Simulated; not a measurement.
# Cd2CaGa2, PBE: a self-consistent calculation at fixed positions

Program: an electronic-structure code (development build), plane waves with its own PAW datasets. The cell is a known structure type with other elements put in, at an estimated volume. It was generated, and needn't be a real material.

## Input

Lengths are in Å, energies in eV and positions fractional. Keys for the starting density, mixing and convergence are left out.

```yaml
crystal:
  lattice:
    - [2.166276, 3.752099, 0.0]
    - [-2.166276, 3.752099, 0.0]
    - [0.0, 0.0, 7.122321]
  atoms:
    - { symbol: Cd, position: [0.3333, 0.3334, 0.6369] }
    - { symbol: Cd, position: [0.6667, 0.6666, 0.3631] }
    - { symbol: Ca, position: [0.0, 0.0, 0.0] }
    - { symbol: Ga, position: [0.3333, 0.3334, 0.2405] }
    - { symbol: Ga, position: [0.6667, 0.6666, 0.7595] }
kpoints:
  mp_grid: { grid: [5, 5, 3], shift: [0.0, 0.0, 0.0] }
magnetization:
  spin_polarized: false
scf:
  occupations: { method: fermi_dirac }
  lower_state_search: "off"
hamiltonian:
  pseudopotentials: { kind: paw }
  xc: pbe
basis:
  ecutwfc: 420
```

## Result

- Free energy: -25892.2579 eV per cell, -5178.4516 eV per atom (its zero depends on the PAW datasets)
- Energy extrapolated to zero smearing: -25892.2157 eV per cell
- Valence electrons: 76
- k-points at the start of the run: 24
- Spin: not polarised

Electrons near each atom are the smooth valence density's integral over a sphere (radii in Å: Cd 1.40, Ca 1.40, Ga 1.40). The spheres may overlap, only waves up to 11 Å⁻¹ are summed, and the values aren't ionic charges.

| Atom | Electrons |
|---|---|
| Cd 1 | 18.85 |
| Cd 2 | 18.85 |
| Ca 3 | 8.43 |
| Ga 4 | 12.04 |
| Ga 5 | 12.04 |

Long-wave Fourier components of the smooth valence density, as its integral over the cell times exp(-iG·r), in electrons:

| h k l | d, Å | Re | Im |
|---|---|---|---|
| 0 0 1 | 7.122 | -13.9 | 0.00 |
| 0 1 0 | 3.752 | -18.8 | 0.00 |
| 1 1 0 | 3.752 | -18.8 | 0.00 |
| 1 0 0 | 3.752 | -18.8 | 0.00 |
| 0 0 2 | 3.561 | -17.7 | 0.00 |
| 0 1 1 | 3.320 | 17.0 | 0.00 |
| 0 1 -1 | 3.320 | 12.5 | 0.00 |
| 1 1 1 | 3.320 | 12.4 | 0.00 |
| 1 1 -1 | 3.320 | 17.0 | 0.00 |
| 1 0 1 | 3.320 | 17.0 | 0.00 |
| 1 0 -1 | 3.320 | 12.4 | 0.00 |
| 0 1 2 | 2.583 | -7.30 | 0.00 |
| 0 1 -2 | 2.583 | 37.2 | 0.00 |
| 1 0 2 | 2.583 | -7.32 | 0.00 |

This state isn't known to be the ground state.
